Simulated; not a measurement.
# Sr4Si4Gd2, r2SCAN: a self-consistent calculation at fixed positions

Program: an electronic-structure code (development build), plane waves with its own PAW datasets. The cell is a known structure type with other elements put in, then strained and with its atoms displaced. It was generated, and needn't be a real material.

## Input

Lengths are in Å, energies in eV and positions fractional. Keys for the starting density, mixing and convergence are left out.

```yaml
crystal:
  lattice:
    - [4.57574, -0.010716, 0.043414]
    - [-0.010716, 4.434974, 0.053989]
    - [0.101845, 0.126655, 11.039642]
  atoms:
    - { symbol: Sr, position: [0.999515, 0.003613, 0.9998] }
    - { symbol: Sr, position: [0.488951, 0.499296, 0.986352] }
    - { symbol: Si, position: [0.964973, 0.005294, 0.498195] }
    - { symbol: Si, position: [0.506138, 0.503965, 0.512465] }
    - { symbol: Sr, position: [0.9813, 0.519951, 0.37768] }
    - { symbol: Sr, position: [0.479856, 0.012455, 0.625909] }
    - { symbol: Si, position: [0.98098, 0.483497, 0.125966] }
    - { symbol: Si, position: [0.479438, 0.983433, 0.868876] }
    - { symbol: Gd, position: [0.975053, 0.494467, 0.749864] }
    - { symbol: Gd, position: [0.481728, 0.031565, 0.266965] }
kpoints:
  mp_grid: { grid: [4, 4, 2], shift: [0.0, 0.0, 0.0] }
magnetization:
  spin_polarized: false
scf:
  occupations: { method: fermi_dirac, width: 0.1314 }
  lower_state_search: standard
hamiltonian:
  pseudopotentials: { kind: paw }
  xc: r2scan
basis:
  ecutwfc: 500
```

## Result

- Free energy: -35447.3160 eV per cell, -3544.7316 eV per atom (its zero depends on the PAW datasets)
- Energy extrapolated to zero smearing: -35447.0882 eV per cell
- Valence electrons: 92
- k-points at the start of the run: 20
- Spin: not polarised

Electrons near each atom are the smooth valence density's integral over a sphere (radii in Å: Sr 1.40, Si 1.40, Gd 1.40). The spheres may overlap, only waves up to 11 Å⁻¹ are summed, and the values aren't ionic charges.

| Atom | Electrons |
|---|---|
| Sr 1 | 8.52 |
| Sr 2 | 8.53 |
| Si 3 | 3.43 |
| Si 4 | 3.44 |
| Sr 5 | 8.51 |
| Sr 6 | 8.56 |
| Si 7 | 3.57 |
| Si 8 | 3.70 |
| Gd 9 | 15.81 |
| Gd 10 | 15.79 |

Long-wave Fourier components of the smooth valence density, as its integral over the cell times exp(-iG·r), in electrons:

| h k l | d, Å | Re | Im |
|---|---|---|---|
| 0 0 1 | 11.036 | 1.25 | 1.39 |
| 0 0 2 | 5.518 | -8.58 | 4.05 |
| 1 0 0 | 4.575 | -0.12 | 0.64 |
| 0 1 0 | 4.434 | -0.21 | -3.02 |
| 1 0 1 | 4.255 | -0.55 | 12.2 |
| 1 0 -1 | 4.199 | 3.40 | -13.8 |
| 0 1 1 | 4.149 | -2.90 | -14.5 |
| 0 1 -1 | 4.081 | 0.25 | 14.3 |
| 0 0 3 | 3.679 | 16.9 | 0.78 |
| 1 0 2 | 3.555 | -0.31 | 3.92 |
| 0 1 2 | 3.497 | -0.75 | -3.04 |
| 1 0 -2 | 3.490 | 0.75 | -4.74 |
| 0 1 -2 | 3.417 | 1.21 | 7.98 |
| 1 -1 0 | 3.192 | -21.3 | -6.26 |

This state isn't known to be the ground state.
